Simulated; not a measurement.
# Cs2As, PBEsol: a self-consistent calculation at fixed positions

Program: an electronic-structure code (development build), plane waves with its own PAW datasets. The cell is a known structure type with other elements put in, at an estimated volume. It was generated, and needn't be a real material.

## Input

Lengths are in Å, energies in eV and positions fractional. Keys for the starting density, mixing and convergence are left out.

```yaml
crystal:
  lattice:
    - [0.0, 3.791977, 3.791977]
    - [3.791977, 0.0, 3.791977]
    - [3.791977, 3.791977, 0.0]
  atoms:
    - { symbol: Cs, position: [0.25, 0.25, 0.25] }
    - { symbol: Cs, position: [0.75, 0.75, 0.75] }
    - { symbol: As, position: [0.0, 0.0, 0.0] }
kpoints:
  mp_grid: { grid: [4, 4, 4], shift: [0.0, 0.0, 0.0] }
magnetization:
  spin_polarized: false
scf:
  occupations: { method: fermi_dirac, width: 0.0902 }
  lower_state_search: "off"
hamiltonian:
  pseudopotentials: { kind: paw }
  xc: pbesol
basis:
  ecutwfc: 420
```

## Result

- Free energy: -15984.5154 eV per cell, -5328.1718 eV per atom (its zero depends on the PAW datasets)
- Energy extrapolated to zero smearing: -15984.4506 eV per cell
- Valence electrons: 33
- k-points at the start of the run: 8
- Spin: not polarised

Electrons near each atom are the smooth valence density's integral over a sphere (radii in Å: Cs 1.40, As 1.40). The spheres may overlap, only waves up to 11 Å⁻¹ are summed, and the values aren't ionic charges.

| Atom | Electrons |
|---|---|
| Cs 1 | 6.74 |
| Cs 2 | 6.74 |
| As 3 | 14.02 |

Long-wave Fourier components of the smooth valence density, as its integral over the cell times exp(-iG·r), in electrons:

| h k l | d, Å | Re | Im |
|---|---|---|---|
| 0 0 1 | 4.379 | 12.5 | 0.00 |
| 0 1 0 | 4.379 | 12.5 | 0.00 |
| 1 0 0 | 4.379 | 12.5 | 0.00 |
| 1 1 1 | 4.379 | 12.5 | 0.00 |
| 0 1 1 | 3.792 | 2.83 | 0.00 |
| 1 0 1 | 3.792 | 2.83 | 0.00 |
| 1 1 0 | 3.792 | 2.83 | 0.00 |
| 0 1 -1 | 2.681 | 13.8 | 0.00 |
| 1 0 -1 | 2.681 | 13.8 | 0.00 |
| 1 1 2 | 2.681 | 13.8 | 0.00 |
| 1 2 1 | 2.681 | 13.8 | 0.00 |
| 1 -1 0 | 2.681 | 13.8 | 0.00 |
| 2 1 1 | 2.681 | 13.8 | 0.00 |
| 0 1 2 | 2.287 | 8.07 | 0.00 |

This state isn't known to be the ground state.
